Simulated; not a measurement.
# O6W2, PBE with spin-orbit coupling: a self-consistent calculation at fixed positions

Program: an electronic-structure code (development build), plane waves with its own PAW datasets. The cell is strained, with displaced atoms. It was generated, and needn't be a real material.

## Input

Lengths are in Å, energies in eV and positions fractional. Keys for the starting density, mixing and convergence are left out.

```yaml
crystal:
  lattice:
    - [5.51825986, 0.05971402, -0.01634911]
    - [0.05971402, 5.5168141, 0.01954161]
    - [-0.01101609, 0.0131672, 3.73172609]
  atoms:
    - { symbol: O, position: [0.25149676, 0.27216816, 0.44304624] }
    - { symbol: O, position: [0.74940122, 0.72208622, 0.53225428] }
    - { symbol: W, position: [0.22764354, 0.26513167, 0.95138349], spin: 1, spin_axis: [-0.00295, 0.00353, 0.99999] }
    - { symbol: W, position: [0.75252426, 0.7435389, 0.08272427], spin: 1, spin_axis: [-0.00295, 0.00353, 0.99999] }
    - { symbol: O, position: [0.00615188, 0.00747907, 0.9986562] }
    - { symbol: O, position: [0.51294638, 0.00041829, 0.02085904] }
    - { symbol: O, position: [0.50224201, 0.5006122, 0.97760854] }
    - { symbol: O, position: [0.99533699, 0.51517403, 0.01959608] }
kpoints:
  mp_grid: { grid: [3, 3, 5], shift: [0.5, 0.5, 0.5] }
magnetization:
  noncollinear: true
  spin_orbit: true
scf:
  occupations: { method: gaussian, width: 0.0698 }
hamiltonian:
  pseudopotentials: { kind: paw_fr }
  xc: pbe
basis:
  ecutwfc: 420
```

## Result

- Free energy: -24224.4056 eV per cell, -3028.0507 eV per atom (its zero depends on the PAW datasets)
- Energy extrapolated to zero smearing: -24224.4056 eV per cell
- Valence electrons: 64
- k-points at the start of the run: 45
- Spin: spinor wavefunctions, with every site's spin moment under 0.01 μB

Electrons near each atom are the smooth valence density's integral over a sphere (radii in Å: O 0.95, W 1.40). The spheres may overlap, only waves up to 11 Å⁻¹ are summed, and the values aren't ionic charges.

| Atom | Electrons |
|---|---|
| O 1 | 5.85 |
| O 2 | 5.94 |
| W 3 | 13.25 |
| W 4 | 13.72 |
| O 5 | 5.71 |
| O 6 | 5.67 |
| O 7 | 5.68 |
| O 8 | 5.87 |

Long-wave Fourier components of the smooth valence density, as its integral over the cell times exp(-iG·r), in electrons:

| h k l | d, Å | Re | Im |
|---|---|---|---|
| 1 0 0 | 5.517 | 1.53 | 0.59 |
| 0 1 0 | 5.516 | -3.16 | 0.28 |
| 1 1 0 | 3.944 | -27.9 | -0.58 |
| 1 -1 0 | 3.859 | 27.4 | 1.15 |
| 0 0 1 | 3.732 | 26.0 | -3.03 |
| 0 1 1 | 3.101 | 3.90 | -1.15 |
| 1 0 -1 | 3.100 | -2.19 | -0.04 |
| 1 0 1 | 3.082 | 4.54 | -0.64 |
| 0 1 -1 | 3.080 | -2.89 | 0.11 |
| 2 0 0 | 2.759 | -4.25 | -2.48 |
| 0 2 0 | 2.758 | -3.97 | -0.86 |
| 1 1 1 | 2.712 | -3.08 | 3.50 |
| 1 1 -1 | 2.709 | -3.97 | -3.72 |
| 1 -1 -1 | 2.695 | 3.67 | 1.41 |

This state isn't known to be the ground state.
